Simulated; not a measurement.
# YOs2Ga2, a composed functional: a self-consistent calculation at fixed positions

Program: an electronic-structure code (development build), plane waves with its own PAW datasets. The cell is a known structure type with other elements put in, at an estimated volume. It was generated, and needn't be a real material.

## Input

Lengths are in Å, energies in eV and positions fractional. Keys for the starting density, mixing and convergence are left out.

```yaml
crystal:
  lattice:
    - [0.0, 4.264438, 0.0]
    - [4.264438, 0.0, 0.0]
    - [2.132219, 2.132219, -4.996593]
  atoms:
    - { symbol: "Y", position: [0.0, 0.0, 0.0] }
    - { symbol: Os, position: [0.75, 0.25, 0.5] }
    - { symbol: Os, position: [0.25, 0.75, 0.5] }
    - { symbol: Ga, position: [0.375, 0.375, 0.25] }
    - { symbol: Ga, position: [0.625, 0.625, 0.75] }
kpoints:
  mp_grid: { grid: [5, 5, 4], shift: [0.0, 0.0, 0.0] }
magnetization:
  spin_polarized: false
scf:
  occupations: { method: fermi_dirac }
  lower_state_search: "off"
hamiltonian:
  pseudopotentials: { kind: paw }
  xc: { exchange: r2scan, correlation: pbe }
basis:
  ecutwfc: 500
```

## Result

- Free energy: -34230.6818 eV per cell, -6846.1364 eV per atom (its zero depends on the PAW datasets)
- Energy extrapolated to zero smearing: -34230.6129 eV per cell
- Valence electrons: 69
- k-points at the start of the run: 33
- Spin: not polarised

Electrons near each atom are the smooth valence density's integral over a sphere (radii in Å: Y 1.40, Os 1.40, Ga 1.40). The spheres may overlap, only waves up to 11 Å⁻¹ are summed, and the values aren't ionic charges.

| Atom | Electrons |
|---|---|
| Y 1 | 8.70 |
| Os 2 | 14.94 |
| Os 3 | 14.94 |
| Ga 4 | 12.71 |
| Ga 5 | 12.71 |

Long-wave Fourier components of the smooth valence density, as its integral over the cell times exp(-iG·r), in electrons:

| h k l | d, Å | Re | Im |
|---|---|---|---|
| 0 0 1 | 4.997 | -18.0 | 0.00 |
| 0 1 0 | 3.922 | -7.89 | 0.00 |
| 0 1 1 | 3.922 | -7.89 | 0.00 |
| 1 0 0 | 3.922 | -7.89 | 0.00 |
| 1 0 1 | 3.922 | -7.89 | 0.00 |
| 1 1 1 | 3.015 | 5.19 | 0.00 |
| 1 -1 0 | 3.015 | 5.20 | 0.00 |
| 0 1 2 | 2.625 | 16.3 | 0.00 |
| 0 1 -1 | 2.625 | 16.3 | 0.00 |
| 1 0 2 | 2.625 | 16.3 | 0.00 |
| 1 0 -1 | 2.625 | 16.3 | 0.00 |
| 1 1 0 | 2.582 | 19.6 | 0.00 |
| 1 1 2 | 2.582 | 19.6 | 0.00 |
| 1 -1 1 | 2.582 | 19.6 | 0.00 |

This state isn't known to be the ground state.
